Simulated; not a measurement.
# BiAgRb2Br6, PBE: a self-consistent calculation at fixed positions

Program: an electronic-structure code (development build), plane waves with its own PAW datasets. The cell is a known structure type with other elements put in, then strained and with its atoms displaced. It was generated, and needn't be a real material.

## Input

Lengths are in Å, energies in eV and positions fractional. Keys for the starting density, mixing and convergence are left out.

```yaml
crystal:
  lattice:
    - [-0.006977, 5.620495, 5.601378]
    - [5.5972, -0.004747, 5.599148]
    - [5.600211, 5.621276, -0.007758]
  atoms:
    - { symbol: Bi, position: [0.012759, 0.018155, 0.991261] }
    - { symbol: Ag, position: [0.472837, 0.493149, 0.542588] }
    - { symbol: Rb, position: [0.231803, 0.241455, 0.29725] }
    - { symbol: Rb, position: [0.751202, 0.743282, 0.74936] }
    - { symbol: Br, position: [0.241086, 0.749274, 0.242984] }
    - { symbol: Br, position: [0.295882, 0.72385, 0.752692] }
    - { symbol: Br, position: [0.748841, 0.242166, 0.754147] }
    - { symbol: Br, position: [0.745371, 0.268413, 0.241248] }
    - { symbol: Br, position: [0.211407, 0.258346, 0.778205] }
    - { symbol: Br, position: [0.726858, 0.749074, 0.274066] }
kpoints:
  mp_grid: { grid: [3, 3, 3], shift: [0.0, 0.0, 0.0] }
magnetization:
  spin_polarized: false
scf:
  occupations: { method: fermi_dirac }
  lower_state_search: "off"
hamiltonian:
  pseudopotentials: { kind: paw }
  xc: pbe
basis:
  ecutwfc: 420
```

## Result

- Free energy: -43230.8960 eV per cell, -4323.0896 eV per atom (its zero depends on the PAW datasets)
- Energy extrapolated to zero smearing: -43230.8959 eV per cell
- Valence electrons: 94
- k-points at the start of the run: 14
- Spin: not polarised

Electrons near each atom are the smooth valence density's integral over a sphere (radii in Å: Bi 1.40, Ag 1.40, Rb 1.40, Br 1.40). The spheres may overlap, only waves up to 11 Å⁻¹ are summed, and the values aren't ionic charges.

| Atom | Electrons |
|---|---|
| Bi 1 | 12.73 |
| Ag 2 | 17.96 |
| Rb 3 | 7.42 |
| Rb 4 | 7.42 |
| Br 5 | 6.10 |
| Br 6 | 6.13 |
| Br 7 | 6.10 |
| Br 8 | 6.07 |
| Br 9 | 6.21 |
| Br 10 | 6.06 |

Long-wave Fourier components of the smooth valence density, as its integral over the cell times exp(-iG·r), in electrons:

| h k l | d, Å | Re | Im |
|---|---|---|---|
| 0 0 1 | 6.482 | -5.17 | 5.40 |
| 1 0 0 | 6.481 | -4.52 | -3.34 |
| 0 1 0 | 6.478 | -6.29 | -2.02 |
| 1 1 1 | 6.470 | -2.31 | -0.70 |
| 1 0 1 | 5.623 | 25.7 | -1.97 |
| 1 1 0 | 5.604 | 25.5 | -2.54 |
| 0 1 1 | 5.602 | 25.6 | -5.21 |
| 0 1 -1 | 3.971 | 25.9 | 3.68 |
| 1 -1 0 | 3.970 | 27.2 | 5.34 |
| 2 1 1 | 3.967 | 26.6 | -4.66 |
| 1 1 2 | 3.967 | 25.8 | -8.99 |
| 1 0 -1 | 3.966 | 25.8 | 5.57 |
| 1 2 1 | 3.958 | 26.7 | -1.13 |
| 1 -1 1 | 3.390 | -9.01 | 3.10 |

This state isn't known to be the ground state.
